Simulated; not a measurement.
# B2EuRh3, PBE: a self-consistent calculation at fixed positions

Program: an electronic-structure code (development build), plane waves with its own PAW datasets. The cell matches entry 1510675 of the Crystallography Open Database, at 1.037 times its volume per atom.

## Input

Lengths are in Å, energies in eV and positions fractional. Keys for the starting density, mixing and convergence are left out.

```yaml
crystal:
  lattice:
    - [5.66872612, 0.0, 0.0]
    - [-2.83436306, 4.90926256, 0.0]
    - [0.0, 0.0, 2.94113874]
  atoms:
    - { symbol: B, position: [0.3333, 0.6667, 0.0] }
    - { symbol: B, position: [0.6666, 0.3333, 0.0] }
    - { symbol: Eu, position: [0.0, 0.0, 0.0] }
    - { symbol: Rh, position: [0.5, 0.0, 0.5] }
    - { symbol: Rh, position: [0.5, 0.5, 0.5] }
    - { symbol: Rh, position: [0.0, 0.5, 0.5] }
kpoints:
  mp_grid: { grid: [4, 4, 6], shift: [0.0, 0.0, 0.5] }
magnetization:
  spin_polarized: true
scf:
  occupations: { method: fermi_dirac, width: 0.0134 }
hamiltonian:
  pseudopotentials: { kind: paw }
  xc: pbe
basis:
  ecutwfc: 420
```

## Result

- Free energy: -28290.7377 eV per cell, -4715.1229 eV per atom (its zero depends on the PAW datasets)
- Energy extrapolated to zero smearing: -28290.7365 eV per cell
- Valence electrons: 74
- k-points at the start of the run: 21
- Spin: collinear
- Total spin moment of the cell: about 6.9 μB

Electrons near each atom are the smooth valence density's integral over a sphere (radii in Å: B 1.15, Eu 1.40, Rh 1.40). The spheres may overlap, only waves up to 11 Å⁻¹ are summed, and the values aren't ionic charges. The spin moments are the program's own, from other spheres that don't overlap.

| Atom | Electrons | Spin moment, μB |
|---|---|---|
| B 1 | 3.01 | -0.01 |
| B 2 | 3.01 | -0.01 |
| Eu 3 | 14.93 | 6.70 |
| Rh 4 | 16.55 | -0.01 |
| Rh 5 | 16.55 | -0.01 |
| Rh 6 | 16.55 | -0.01 |

Long-wave Fourier components of the smooth valence density, as its integral over the cell times exp(-iG·r), in electrons:

| h k l | d, Å | Re | Im |
|---|---|---|---|
| 0 1 0 | 4.909 | -3.02 | 0.00 |
| 1 0 0 | 4.909 | -3.02 | 0.00 |
| 1 -1 0 | 4.909 | -3.02 | 0.00 |
| 0 0 1 | 2.941 | -19.4 | 0.00 |
| 1 1 0 | 2.834 | 1.30 | 0.00 |
| 1 -2 0 | 2.834 | 1.30 | 0.00 |
| 2 -1 0 | 2.834 | 1.30 | 0.00 |
| 0 1 1 | 2.523 | 16.2 | 0.00 |
| 0 1 -1 | 2.523 | 16.2 | 0.00 |
| 1 0 1 | 2.523 | 16.2 | 0.00 |
| 1 0 -1 | 2.523 | 16.2 | 0.00 |
| 1 -1 1 | 2.523 | 16.2 | 0.00 |
| 1 -1 -1 | 2.523 | 16.2 | 0.00 |
| 0 2 0 | 2.455 | 33.2 | 0.00 |

This state isn't known to be the ground state.
